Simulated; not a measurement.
# Zn2Ba2Yb, PBEsol +U: a self-consistent calculation at fixed positions

Program: an electronic-structure code (development build), plane waves with its own PAW datasets. The cell is a known structure type with other elements put in, then strained and with its atoms displaced. It was generated, and needn't be a real material.

## Input

Lengths are in Å, energies in eV and positions fractional. Keys for the starting density, mixing and convergence are left out.

```yaml
crystal:
  lattice:
    - [2.447774, 4.124601, -0.061461]
    - [-2.293912, 4.035768, -0.075344]
    - [0.023204, -0.132013, 7.726795]
  atoms:
    - { symbol: Zn, position: [0.368386, 0.32151, 0.641702] }
    - { symbol: Zn, position: [0.64645, 0.670444, 0.358248] }
    - { symbol: Ba, position: [0.322399, 0.328546, 0.24682] }
    - { symbol: Ba, position: [0.639966, 0.675933, 0.720928] }
    - { symbol: Yb, position: [0.018194, 0.014894, 0.000637] }
kpoints:
  mp_grid: { grid: [4, 5, 3], shift: [0.0, 0.5, 0.5] }
magnetization:
  spin_polarized: false
scf:
  occupations: { method: fermi_dirac }
hamiltonian:
  pseudopotentials: { kind: paw }
  xc: pbesol
  hubbard:
    projectors: all-electron-ortho-atomic
    sites: [{ species: Yb, l: f, u_eff: 6.36 }]
basis:
  ecutwfc: 420
```

## Result

- Free energy: -31959.9990 eV per cell, -6391.9998 eV per atom (its zero depends on the PAW datasets)
- Energy extrapolated to zero smearing: -31959.9069 eV per cell
- Valence electrons: 68
- k-points at the start of the run: 31
- Spin: not polarised

Electrons near each atom are the smooth valence density's integral over a sphere (radii in Å: Zn 1.40, Ba 1.40, Yb 1.40). The spheres may overlap, only waves up to 11 Å⁻¹ are summed, and the values aren't ionic charges.

| Atom | Electrons |
|---|---|
| Zn 1 | 11.32 |
| Zn 2 | 11.28 |
| Ba 3 | 7.54 |
| Ba 4 | 7.60 |
| Yb 5 | 22.15 |

Eigenvalues of the Hubbard occupation matrices (for one spin):

- Yb 5 4f: 1.00 1.00 1.00 1.00 1.00 1.00 1.00

Long-wave Fourier components of the smooth valence density, as its integral over the cell times exp(-iG·r), in electrons:

| h k l | d, Å | Re | Im |
|---|---|---|---|
| 0 0 1 | 7.723 | 6.76 | -0.23 |
| 1 0 0 | 4.166 | 0.64 | -2.28 |
| 1 1 0 | 4.076 | 5.89 | -4.31 |
| 0 1 0 | 4.032 | 5.23 | -1.94 |
| 0 0 2 | 3.862 | 5.10 | -2.11 |
| 1 0 -1 | 3.684 | 22.8 | -1.71 |
| 1 1 -1 | 3.657 | 28.1 | -4.11 |
| 1 0 1 | 3.649 | 29.4 | -4.64 |
| 0 1 -1 | 3.608 | 18.8 | -2.76 |
| 1 1 1 | 3.555 | 16.7 | -2.00 |
| 0 1 1 | 3.541 | 28.3 | -1.95 |
| 1 1 -2 | 2.852 | 6.22 | -3.28 |
| 1 0 -2 | 2.848 | 32.7 | -2.57 |
| 0 1 -2 | 2.821 | 33.3 | -1.36 |

This state isn't known to be the ground state.
